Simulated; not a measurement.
# Se2Ni2, r2SCAN: a self-consistent calculation at fixed positions

Program: an electronic-structure code (development build), plane waves with its own PAW datasets. The cell matches entry 2022343 of the Crystallography Open Database, at 1.036 times its volume per atom.

## Input

Lengths are in Å, energies in eV and positions fractional. Keys for the starting density, mixing and convergence are left out.

```yaml
crystal:
  lattice:
    - [3.705024, 0.0, 0.0]
    - [1.852507, 3.208649, 0.0]
    - [0.0, 0.0, 5.421391]
  atoms:
    - { symbol: Se, position: [0.66666, 0.66667, 0.25] }
    - { symbol: Se, position: [0.33334, 0.33333, 0.75] }
    - { symbol: Ni, position: [0.0, 0.0, 0.0] }
    - { symbol: Ni, position: [0.0, 0.0, 0.5] }
kpoints:
  mp_grid: { grid: [6, 6, 4], shift: [0.0, 0.0, 0.5] }
magnetization:
  spin_polarized: false
scf:
  occupations: { method: fermi_dirac }
  lower_state_search: "off"
hamiltonian:
  pseudopotentials: { kind: paw }
  xc: r2scan
basis:
  ecutwfc: 500
```

## Result

- Free energy: -22647.8219 eV per cell, -5661.9555 eV per atom (its zero depends on the PAW datasets)
- Energy extrapolated to zero smearing: -22647.7670 eV per cell
- Valence electrons: 68
- k-points at the start of the run: 14
- Spin: not polarised

Electrons near each atom are the smooth valence density's integral over a sphere (radii in Å: Se 1.40, Ni 1.38). The spheres may overlap, only waves up to 11 Å⁻¹ are summed, and the values aren't ionic charges.

| Atom | Electrons |
|---|---|
| Se 1 | 15.12 |
| Se 2 | 15.12 |
| Ni 3 | 17.60 |
| Ni 4 | 17.60 |

Long-wave Fourier components of the smooth valence density, as its integral over the cell times exp(-iG·r), in electrons:

| h k l | d, Å | Re | Im |
|---|---|---|---|
| 0 1 0 | 3.209 | 16.7 | 0.00 |
| 1 0 0 | 3.209 | 16.7 | 0.00 |
| 1 1 0 | 3.209 | 16.7 | 0.00 |
| 0 1 1 | 2.761 | 17.8 | 0.00 |
| 0 1 -1 | 2.761 | -17.8 | 0.00 |
| 1 0 1 | 2.761 | 17.8 | 0.00 |
| 1 0 -1 | 2.761 | -17.8 | 0.00 |
| 1 1 1 | 2.761 | -17.8 | 0.00 |
| 1 1 -1 | 2.761 | 17.8 | 0.00 |
| 0 0 2 | 2.711 | 5.63 | 0.00 |
| 0 1 2 | 2.071 | 29.6 | 0.00 |
| 0 1 -2 | 2.071 | 29.6 | 0.00 |
| 1 0 2 | 2.071 | 29.6 | 0.00 |
| 1 0 -2 | 2.071 | 29.6 | 0.00 |

This state isn't known to be the ground state.
